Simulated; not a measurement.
# SrSi6, r2SCAN: a self-consistent calculation at fixed positions

Program: an electronic-structure code (development build), plane waves with its own PAW datasets. The cell is a known structure type with other elements put in, then strained and with its atoms displaced. It was generated, and needn't be a real material.

## Input

Lengths are in Å, energies in eV and positions fractional. Keys for the starting density, mixing and convergence are left out.

```yaml
crystal:
  lattice:
    - [5.00574, 0.114324, -0.119139]
    - [0.114324, 5.262709, -0.000398]
    - [-0.119139, -0.000398, 4.986154]
  atoms:
    - { symbol: Sr, position: [0.001437, 0.997547, 0.010825] }
    - { symbol: Si, position: [0.157521, 0.492975, 0.474688] }
    - { symbol: Si, position: [0.455653, 0.195556, 0.549574] }
    - { symbol: Si, position: [0.798793, 0.495702, 0.499664] }
    - { symbol: Si, position: [0.488495, 0.818605, 0.509715] }
    - { symbol: Si, position: [0.52958, 0.517274, 0.213001] }
    - { symbol: Si, position: [0.518463, 0.486375, 0.825799] }
kpoints:
  mp_grid: { grid: [4, 4, 4], shift: [0.0, 0.0, 0.0] }
magnetization:
  spin_polarized: false
scf:
  occupations: { method: methfessel_paxton, width: 0.2011 }
  lower_state_search: "off"
hamiltonian:
  pseudopotentials: { kind: paw }
  xc: r2scan
basis:
  ecutwfc: 500
```

## Result

- Free energy: -7378.4905 eV per cell, -1054.0701 eV per atom (its zero depends on the PAW datasets)
- Energy extrapolated to zero smearing: -7378.4897 eV per cell
- Valence electrons: 34
- k-points at the start of the run: 36
- Spin: not polarised

Electrons near each atom are the smooth valence density's integral over a sphere (radii in Å: Sr 1.40, Si 1.40). The spheres may overlap, only waves up to 11 Å⁻¹ are summed, and the values aren't ionic charges.

| Atom | Electrons |
|---|---|
| Sr 1 | 7.94 |
| Si 2 | 4.41 |
| Si 3 | 4.39 |
| Si 4 | 4.85 |
| Si 5 | 4.22 |
| Si 6 | 4.64 |
| Si 7 | 4.42 |

Long-wave Fourier components of the smooth valence density, as its integral over the cell times exp(-iG·r), in electrons:

| h k l | d, Å | Re | Im |
|---|---|---|---|
| 0 1 0 | 5.259 | -1.42 | -0.12 |
| 1 0 0 | 4.998 | -0.89 | 0.16 |
| 0 0 1 | 4.982 | -1.38 | -0.19 |
| 1 1 0 | 3.706 | 5.82 | -1.11 |
| 0 1 1 | 3.619 | 7.23 | 0.51 |
| 1 0 -1 | 3.616 | 5.97 | 1.50 |
| 0 1 -1 | 3.614 | 5.71 | -0.14 |
| 1 -1 0 | 3.545 | 6.36 | -1.04 |
| 1 0 1 | 3.447 | 5.87 | -0.54 |
| 1 1 -1 | 3.024 | 7.83 | 0.79 |
| 1 -1 -1 | 2.937 | 6.01 | 0.34 |
| 1 1 1 | 2.926 | 6.58 | -0.15 |
| 1 -1 1 | 2.842 | 6.63 | -0.37 |
| 0 2 0 | 2.629 | 5.98 | 0.30 |

This state isn't known to be the ground state.
